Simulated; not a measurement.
# LaO6Na2Ru, PBE with spin-orbit coupling: a self-consistent calculation at fixed positions

Program: an electronic-structure code (development build), plane waves with its own PAW datasets. The cell is a known structure type with other elements put in, at an estimated volume. It was generated, and needn't be a real material.

## Input

Lengths are in Å, energies in eV and positions fractional. Keys for the starting density, mixing and convergence are left out.

```yaml
crystal:
  lattice:
    - [2.791134, 2.838753, 3.9862]
    - [2.794095, -2.819291, 3.9862]
    - [5.631148, 0.0, 0.0]
  atoms:
    - { symbol: La, position: [0.5, 0.5, 0.0] }
    - { symbol: O, position: [0.207, 0.749, 0.296] }
    - { symbol: O, position: [0.793, 0.251, 0.704] }
    - { symbol: O, position: [0.803, 0.247, 0.236] }
    - { symbol: O, position: [0.197, 0.753, 0.764] }
    - { symbol: Na, position: [0.752, 0.74, 0.258] }
    - { symbol: Na, position: [0.248, 0.26, 0.742] }
    - { symbol: Ru, position: [0.0, 0.0, 0.5] }
    - { symbol: O, position: [0.262, 0.188, 0.278] }
    - { symbol: O, position: [0.738, 0.812, 0.722] }
kpoints:
  mp_grid: { grid: [4, 4, 4], shift: [0.5, 0.5, 0.5] }
magnetization:
  noncollinear: true
  spin_orbit: true
scf:
  occupations: { method: gaussian, width: 0.0453 }
hamiltonian:
  pseudopotentials: { kind: paw_fr }
  xc: pbe
basis:
  ecutwfc: 420
```

## Result

- Free energy: -18512.8962 eV per cell, -1851.2896 eV per atom (its zero depends on the PAW datasets)
- Energy extrapolated to zero smearing: -18512.8926 eV per cell
- Valence electrons: 81
- k-points at the start of the run: 32
- Spin: spinor wavefunctions, with every site's spin moment under 0.01 μB

Electrons near each atom are the smooth valence density's integral over a sphere (radii in Å: La 1.40, O 0.95, Na 1.40, Ru 1.40). The spheres may overlap, only waves up to 11 Å⁻¹ are summed, and the values aren't ionic charges.

| Atom | Electrons |
|---|---|
| La 1 | 8.86 |
| O 2 | 5.76 |
| O 3 | 5.76 |
| O 4 | 5.75 |
| O 5 | 5.75 |
| Na 6 | 8.20 |
| Na 7 | 8.20 |
| Ru 8 | 17.15 |
| O 9 | 5.77 |
| O 10 | 5.77 |

Long-wave Fourier components of the smooth valence density, as its integral over the cell times exp(-iG·r), in electrons:

| h k l | d, Å | Re | Im |
|---|---|---|---|
| 1 0 0 | 4.619 | 11.1 | 0.00 |
| 0 0 1 | 4.612 | -10.1 | 0.00 |
| 0 1 0 | 4.609 | 8.57 | 0.00 |
| 1 1 1 | 4.587 | -9.34 | 0.00 |
| 0 1 1 | 3.992 | -13.3 | 0.00 |
| 1 0 1 | 3.990 | -13.2 | 0.00 |
| 1 1 0 | 3.986 | 12.8 | 0.00 |
| 1 0 -1 | 2.829 | -17.4 | 0.00 |
| 1 -1 0 | 2.829 | 16.6 | 0.00 |
| 0 1 -1 | 2.823 | -17.7 | 0.00 |
| 2 1 1 | 2.817 | -17.8 | 0.00 |
| 1 1 2 | 2.816 | 17.2 | 0.00 |
| 1 2 1 | 2.813 | -17.7 | 0.00 |
| 1 -1 -1 | 2.413 | -1.51 | 0.00 |

This state isn't known to be the ground state.
